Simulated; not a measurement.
# Pb2BLi4, r2SCANh: a self-consistent calculation at fixed positions

Program: an electronic-structure code (development build), plane waves with its own PAW datasets. The cell is a known structure type with other elements put in, at an estimated volume. It was generated, and needn't be a real material.

## Input

Lengths are in Å, energies in eV and positions fractional. Keys for the starting density, mixing and convergence are left out.

```yaml
crystal:
  lattice:
    - [4.858638, 0.0, 0.0]
    - [-2.429319, 4.207712, 0.0]
    - [-2.429319, 1.402571, 6.651932]
  atoms:
    - { symbol: Pb, position: [0.40695, 0.59305, 0.22085] }
    - { symbol: Pb, position: [0.26645, 0.73355, 0.79935] }
    - { symbol: B, position: [0.1244, 0.8756, 0.3732] }
    - { symbol: Li, position: [0.836, 0.164, 0.508] }
    - { symbol: Li, position: [0.7006, 0.2994, 0.1018] }
    - { symbol: Li, position: [0.9967, 0.0033, 0.9901] }
    - { symbol: Li, position: [0.541, 0.459, 0.623] }
kpoints:
  mp_grid: { grid: [3, 3, 2], shift: [0, 0, 0] }
magnetization:
  spin_polarized: false
scf:
  occupations: { method: fermi_dirac }
hamiltonian:
  pseudopotentials: { kind: paw }
  xc: r2scanh
basis:
  ecutwfc: 500
```

## Result

The hybrid ran on the mesh above. Its free energy and density were then corrected to a 5×5×3 mesh, by adding the change that an r2SCAN run showed between the two meshes.

- Free energy: -24815.0410 eV per cell, -3545.0059 eV per atom (its zero depends on the PAW datasets)
- Valence electrons: 43
- k-points at the start of the run: 8
- Spin: not polarised

Electrons near each atom are the smooth valence density's integral over a sphere (radii in Å: Pb 1.40, B 1.15, Li 1.40). The spheres may overlap, only waves up to 11 Å⁻¹ are summed, and the values aren't ionic charges.

| Atom | Electrons |
|---|---|
| Pb 1 | 12.13 |
| Pb 2 | 12.12 |
| B 3 | 2.12 |
| Li 4 | 2.43 |
| Li 5 | 2.56 |
| Li 6 | 2.59 |
| Li 7 | 2.59 |

Long-wave Fourier components of the smooth valence density, as its integral over the cell times exp(-iG·r), in electrons:

| h k l | d, Å | Re | Im |
|---|---|---|---|
| 0 0 1 | 6.652 | 4.34 | -1.59 |
| 1 0 0 | 4.117 | -7.26 | -12.1 |
| 0 1 0 | 4.117 | -7.26 | 12.1 |
| 1 -1 -1 | 4.117 | -7.26 | 12.1 |
| 1 0 -1 | 3.877 | -4.27 | -8.39 |
| 1 -1 0 | 3.877 | -4.26 | 8.38 |
| 0 1 1 | 3.877 | -4.27 | 8.39 |
| 0 0 2 | 3.326 | -10.3 | -0.23 |
| 0 1 -1 | 3.216 | 2.78 | -1.29 |
| 1 0 1 | 3.216 | 2.78 | 1.29 |
| 1 -1 -2 | 3.216 | 2.74 | -1.30 |
| 1 0 -2 | 2.896 | 2.89 | 6.69 |
| 0 1 2 | 2.896 | 2.89 | -6.69 |
| 1 -1 1 | 2.896 | 2.90 | -6.65 |

This state isn't known to be the ground state.
